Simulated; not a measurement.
# N2K6, PBE: a self-consistent calculation at fixed positions

Program: an electronic-structure code (development build), plane waves with its own PAW datasets. The cell is a slab in vacuum. It was generated, and needn't be a real material.

## Input

Lengths are in Å, energies in eV and positions fractional. Keys for the starting density, mixing and convergence are left out.

```yaml
crystal:
  lattice:
    - [7.452646, 0.0, 0.0]
    - [-0.174848, -7.750123, 0.0]
    - [0.0, 0.0, 19.432802]
  atoms:
    - { symbol: "N", position: [0.991407, 0.787934, 0.169534] }
    - { symbol: "N", position: [0.512285, 0.736019, 0.171167] }
    - { symbol: K, position: [0.220669, 0.636255, 0.256169] }
    - { symbol: K, position: [0.726455, 0.885104, 0.256175] }
    - { symbol: K, position: [0.243845, 0.027936, 0.157294] }
    - { symbol: K, position: [0.72762, 0.864373, 0.08071] }
    - { symbol: K, position: [0.295517, 0.617446, 0.088418] }
    - { symbol: K, position: [0.757475, 0.525157, 0.165329] }
kpoints:
  mp_grid: { grid: [3, 3, 1], shift: [0.5, 0.5, 0.0] }
magnetization:
  spin_polarized: false
scf:
  occupations: { method: fermi_dirac }
  lower_state_search: "off"
hamiltonian:
  pseudopotentials: { kind: paw }
  xc: pbe
basis:
  ecutwfc: 420
```

## Result

- Free energy: -9990.1357 eV per cell, -1248.7670 eV per atom (its zero depends on the PAW datasets)
- Energy extrapolated to zero smearing: -9990.0381 eV per cell
- Valence electrons: 64
- k-points at the start of the run: 5
- Spin: not polarised

Electrons near each atom are the smooth valence density's integral over a sphere (radii in Å: N 1.02, K 1.40). The spheres may overlap, only waves up to 11 Å⁻¹ are summed, and the values aren't ionic charges.

| Atom | Electrons |
|---|---|
| N 1 | 4.46 |
| N 2 | 4.53 |
| K 3 | 7.87 |
| K 4 | 7.90 |
| K 5 | 7.86 |
| K 6 | 7.91 |
| K 7 | 7.91 |
| K 8 | 7.93 |

Long-wave Fourier components of the smooth valence density, as the integral over the cell of the density times exp(-iG·r), in electrons:

| h k l | d, Å | Re | Im |
|---|---|---|---|
| 0 0 1 | 19.433 | 28.7 | -50.4 |
| 0 0 2 | 9.716 | -21.5 | -36.9 |
| 0 1 0 | 7.750 | 0.85 | 32.6 |
| 1 0 0 | 7.451 | -2.33 | 0.95 |
| 0 1 1 | 7.199 | 25.8 | 13.3 |
| 0 1 -1 | 7.199 | -25.3 | 14.5 |
| 1 0 1 | 6.957 | -1.73 | 1.24 |
| 1 0 -1 | 6.957 | -3.03 | -0.50 |
| 0 0 3 | 6.478 | -24.0 | -0.85 |
| 0 1 2 | 6.059 | 16.4 | -10.9 |
| 0 1 -2 | 6.059 | -17.0 | -10.7 |
| 1 0 2 | 5.912 | -1.79 | 1.79 |
| 1 0 -2 | 5.912 | -1.95 | -2.50 |
| 1 -1 0 | 5.433 | 3.82 | 7.52 |

This state isn't known to be the ground state.
